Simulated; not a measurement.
# AgAs2, a composed functional: a self-consistent calculation at fixed positions

Program: an electronic-structure code (development build), plane waves with its own PAW datasets. The cell is a known structure type with other elements put in, then strained and with its atoms displaced. It was generated, and needn't be a real material.

## Input

Lengths are in Å, energies in eV and positions fractional. Keys for the starting density, mixing and convergence are left out.

```yaml
crystal:
  lattice:
    - [2.180808, 3.917377, 0.051672]
    - [-2.290702, 3.980824, 0.017438]
    - [0.028259, 0.032937, 3.69866]
  atoms:
    - { symbol: Ag, position: [0.037939, 0.931394, 0.922871] }
    - { symbol: As, position: [0.303481, 0.349954, 0.575712] }
    - { symbol: As, position: [0.580562, 0.708126, 0.511275] }
kpoints:
  mp_grid: { grid: [3, 3, 3], shift: [0, 0, 0] }
magnetization:
  spin_polarized: false
scf:
  occupations: { method: cold, width: 0.1979 }
hamiltonian:
  pseudopotentials: { kind: paw }
  xc: { exchange: pbesol, correlation: pbesol, exx: { coeff: 0.347 } }
basis:
  ecutwfc: 420
```

## Result

The hybrid ran on the mesh above. Its free energy and density were then corrected to a 5×5×5 mesh, by adding the change that a PBEsol run showed between the two meshes.

- Free energy: -17214.1196 eV per cell, -5738.0399 eV per atom (its zero depends on the PAW datasets)
- Valence electrons: 49
- k-points at the start of the run: 14
- Spin: not polarised

Electrons near each atom are the smooth valence density's integral over a sphere (radii in Å: Ag 1.40, As 1.40). The spheres may overlap, only waves up to 11 Å⁻¹ are summed, and the values aren't ionic charges.

| Atom | Electrons |
|---|---|
| Ag 1 | 18.01 |
| As 2 | 13.93 |
| As 3 | 13.94 |

Long-wave Fourier components of the smooth valence density, as its integral over the cell times exp(-iG·r), in electrons:

| h k l | d, Å | Re | Im |
|---|---|---|---|
| 1 1 0 | 3.947 | 5.07 | 1.10 |
| 0 1 0 | 3.938 | 3.54 | 8.01 |
| 1 0 0 | 3.843 | 0.35 | -8.78 |
| 0 0 1 | 3.698 | -8.46 | 12.6 |
| 1 1 1 | 2.723 | 13.2 | 7.01 |
| 0 1 -1 | 2.702 | 16.1 | -0.24 |
| 1 0 1 | 2.695 | 25.7 | 4.17 |
| 0 1 1 | 2.689 | 17.0 | 4.36 |
| 1 1 -1 | 2.675 | 20.8 | 1.37 |
| 1 0 -1 | 2.636 | 15.5 | -2.50 |
| 1 2 0 | 2.296 | 24.4 | 5.81 |
| 2 1 0 | 2.240 | 22.8 | 7.50 |
| 1 -1 0 | 2.235 | 20.7 | 1.97 |
| 2 2 0 | 1.974 | -0.93 | -0.17 |

This state isn't known to be the ground state.
